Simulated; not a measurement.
# Mn2Sb4Nb2, PBE: a self-consistent calculation at fixed positions

Program: an electronic-structure code (development build), plane waves with its own PAW datasets. The cell is a known structure type with other elements put in, then strained and with its atoms displaced. It was generated, and needn't be a real material.

## Input

Lengths are in Å, energies in eV and positions fractional. Keys for the starting density, mixing and convergence are left out.

```yaml
crystal:
  lattice:
    - [0.004188, 4.235341, 0.036249]
    - [4.228384, 0.004188, -0.03376]
    - [2.206984, 2.022381, -11.419323]
  atoms:
    - { symbol: Mn, position: [0.765897, 0.261185, 0.484809] }
    - { symbol: Mn, position: [0.264015, 0.771083, 0.499847] }
    - { symbol: Sb, position: [0.476077, 0.991734, 0.992663] }
    - { symbol: Sb, position: [0.993386, 0.4755, 0.015376] }
    - { symbol: Sb, position: [0.271306, 0.32324, 0.371372] }
    - { symbol: Sb, position: [0.696852, 0.704584, 0.62821] }
    - { symbol: Nb, position: [0.115247, 0.08533, 0.791823] }
    - { symbol: Nb, position: [0.878695, 0.903077, 0.218853] }
kpoints:
  mp_grid: { grid: [4, 4, 2], shift: [0.0, 0.0, 0.5] }
magnetization:
  spin_polarized: false
scf:
  occupations: { method: cold, width: 0.1171 }
  lower_state_search: "off"
hamiltonian:
  pseudopotentials: { kind: paw }
  xc: pbe
basis:
  ecutwfc: 420
```

## Result

- Free energy: -42832.5092 eV per cell, -5354.0636 eV per atom (its zero depends on the PAW datasets)
- Energy extrapolated to zero smearing: -42832.5018 eV per cell
- Valence electrons: 116
- k-points at the start of the run: 16
- Spin: not polarised

Electrons near each atom are the smooth valence density's integral over a sphere (radii in Å: Mn 1.40, Sb 1.40, Nb 1.40). The spheres may overlap, only waves up to 11 Å⁻¹ are summed, and the values aren't ionic charges.

| Atom | Electrons |
|---|---|
| Mn 1 | 14.57 |
| Mn 2 | 14.50 |
| Sb 3 | 13.10 |
| Sb 4 | 13.10 |
| Sb 5 | 13.33 |
| Sb 6 | 13.18 |
| Nb 7 | 10.87 |
| Nb 8 | 10.87 |

Long-wave Fourier components of the smooth valence density, as its integral over the cell times exp(-iG·r), in electrons:

| h k l | d, Å | Re | Im |
|---|---|---|---|
| 0 0 1 | 11.418 | -14.8 | -2.34 |
| 0 0 2 | 5.709 | 31.6 | 2.60 |
| 1 0 0 | 4.177 | 8.31 | -1.47 |
| 0 1 1 | 4.169 | 1.56 | 1.40 |
| 1 0 1 | 4.151 | 3.96 | -4.27 |
| 0 1 0 | 4.146 | 7.82 | 0.04 |
| 0 0 3 | 3.806 | 2.37 | -3.79 |
| 1 0 -1 | 3.728 | 8.51 | 1.89 |
| 0 1 2 | 3.721 | 14.0 | 0.47 |
| 1 0 2 | 3.674 | 12.4 | -1.68 |
| 0 1 -1 | 3.671 | 14.2 | -4.62 |
| 1 0 -2 | 3.132 | -28.9 | -1.71 |
| 0 1 3 | 3.128 | -33.2 | 5.06 |
| 1 0 3 | 3.079 | -25.2 | -5.05 |

This state isn't known to be the ground state.
